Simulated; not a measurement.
# ReFeO6Sr2, PBEsol +U: a self-consistent calculation at fixed positions

Program: an electronic-structure code (development build), plane waves with its own PAW datasets. The cell is a known structure type with other elements put in, at an estimated volume. It was generated, and needn't be a real material.

## Input

Lengths are in Å, energies in eV and positions fractional. Keys for the starting density, mixing and convergence are left out.

```yaml
crystal:
  lattice:
    - [0.0, 5.64298623, 0.0]
    - [5.64298623, 0.0, 0.0]
    - [2.82149362, 2.82149362, -4.02876436]
  atoms:
    - { symbol: Re, position: [0.5, 0.5, 0.0] }
    - { symbol: Fe, position: [0.0, 0.0, 0.0] }
    - { symbol: O, position: [0.2277, 0.2861, 0.0] }
    - { symbol: O, position: [0.2861, 0.7723, 0.0] }
    - { symbol: O, position: [0.7723, 0.7139, 0.0] }
    - { symbol: O, position: [0.7139, 0.2277, 0.0] }
    - { symbol: O, position: [0.2571, 0.2571, 0.4858] }
    - { symbol: O, position: [0.7429, 0.7429, 0.5142] }
    - { symbol: Sr, position: [0.75, 0.25, 0.5] }
    - { symbol: Sr, position: [0.25, 0.75, 0.5] }
kpoints:
  mp_grid: { grid: [4, 4, 5], shift: [0.5, 0.5, 0.0] }
magnetization:
  spin_polarized: true
scf:
  occupations: { method: cold, width: 0.0586 }
hamiltonian:
  pseudopotentials: { kind: paw }
  xc: pbesol
  hubbard:
    projectors: all-electron-ortho-atomic
    sites:
      - { species: Re, l: d, u_eff: 1.16 }
      - { species: O, l: p, u_eff: 0.0 }
    v: [{ species: [Re, O], l: [d, p], v: 0.61, r_cut: 2.345 }]
basis:
  ecutwfc: 420
```

## Result

- Free energy: -25541.8500 eV per cell, -2554.1850 eV per atom (its zero depends on the PAW datasets)
- Energy extrapolated to zero smearing: -25541.8508 eV per cell
- Valence electrons: 87
- k-points at the start of the run: 40
- Spin: collinear
- Total spin moment of the cell: about 3.0 μB

Electrons near each atom are the smooth valence density's integral over a sphere (radii in Å: Re 1.40, Fe 1.40, O 0.95, Sr 1.40). The spheres may overlap, only waves up to 11 Å⁻¹ are summed, and the values aren't ionic charges. The spin moments are the program's own, from other spheres that don't overlap.

| Atom | Electrons | Spin moment, μB |
|---|---|---|
| Re 1 | 14.44 | -0.53 |
| Fe 2 | 15.67 | 3.48 |
| O 3 | 5.69 | 0.04 |
| O 4 | 5.69 | 0.04 |
| O 5 | 5.69 | 0.04 |
| O 6 | 5.69 | 0.04 |
| O 7 | 5.69 | 0.06 |
| O 8 | 5.69 | 0.06 |
| Sr 9 | 8.02 | -0.01 |
| Sr 10 | 8.02 | -0.01 |

Long-wave Fourier components of the smooth valence density, as its integral over the cell times exp(-iG·r), in electrons:

| h k l | d, Å | Re | Im |
|---|---|---|---|
| 0 1 0 | 4.622 | 0.97 | 0.00 |
| 1 0 0 | 4.622 | 0.96 | 0.00 |
| 0 1 1 | 4.622 | 0.96 | 0.00 |
| 1 0 1 | 4.622 | 0.96 | 0.00 |
| 0 0 1 | 4.029 | 21.2 | 0.00 |
| 1 1 1 | 3.990 | 20.4 | 0.00 |
| 1 -1 0 | 3.990 | 20.4 | 0.00 |
| 1 1 0 | 2.835 | 17.9 | 0.00 |
| 1 -1 1 | 2.835 | 17.9 | 0.00 |
| 1 -1 -1 | 2.835 | 17.9 | 0.00 |
| 1 1 2 | 2.835 | 17.9 | 0.00 |
| 0 2 1 | 2.821 | 19.6 | 0.00 |
| 2 0 1 | 2.821 | 19.6 | 0.00 |
| 0 1 -1 | 2.425 | 4.01 | 0.00 |

This state isn't known to be the ground state.
